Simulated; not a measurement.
# Br, PBE: a self-consistent calculation at fixed positions

Program: an electronic-structure code (development build), plane waves with its own PAW datasets. The system is an isolated atom, molecule or cluster in a periodic box.

## Input

Lengths are in Å, energies in eV and positions fractional. Keys for the starting density, mixing and convergence are left out.

```yaml
crystal:
  lattice:
    - [5.881062, 0.0, 0.0]
    - [0.0, 8.064997, 0.0]
    - [0.0, 0.0, 7.70505]
  atoms:
    - { symbol: Br, position: [0.72506, 0.037248, 0.988519] }
kpoints:
  mp_grid: { grid: [1, 1, 1], shift: [0.0, 0.0, 0.0] }
magnetization:
  spin_polarized: false
scf:
  occupations: { method: fermi_dirac }
  lower_state_search: "off"
hamiltonian:
  pseudopotentials: { kind: paw }
  xc: pbe
basis:
  ecutwfc: 420
```

## Result

- Free energy: -2781.7795 eV per cell, -2781.7795 eV per atom (its zero depends on the PAW datasets)
- Energy extrapolated to zero smearing: -2781.6444 eV per cell
- Valence electrons: 7
- k-points at the start of the run: 1
- Spin: not polarised

Electrons near each atom are the smooth valence density's integral over a sphere (radii in Å: Br 1.40). The spheres may overlap, only waves up to 11 Å⁻¹ are summed, and the values aren't ionic charges.

| Atom | Electrons |
|---|---|
| Br 1 | 5.71 |

Long-wave Fourier components of the smooth valence density, as its integral over the cell times exp(-iG·r), in electrons:

| h k l | d, Å | Re | Im |
|---|---|---|---|
| 0 1 0 | 8.065 | 5.97 | -1.42 |
| 0 0 1 | 7.705 | 6.05 | 0.44 |
| 1 0 0 | 5.881 | -0.86 | 5.43 |
| 0 1 1 | 5.571 | 5.26 | -0.86 |
| 0 1 -1 | 5.571 | 5.08 | -1.61 |
| 1 1 0 | 4.752 | 0.37 | 4.82 |
| 1 -1 0 | 4.752 | -1.84 | 4.47 |
| 1 0 1 | 4.675 | -1.08 | 4.65 |
| 1 0 -1 | 4.675 | -0.40 | 4.76 |
| 1 1 1 | 4.045 | 0.02 | 4.20 |
| 1 1 -1 | 4.045 | 0.63 | 4.15 |
| 1 -1 1 | 4.045 | -1.88 | 3.76 |
| 1 -1 -1 | 4.045 | -1.32 | 3.99 |
| 0 2 0 | 4.032 | 3.72 | -1.88 |

This state isn't known to be the ground state.
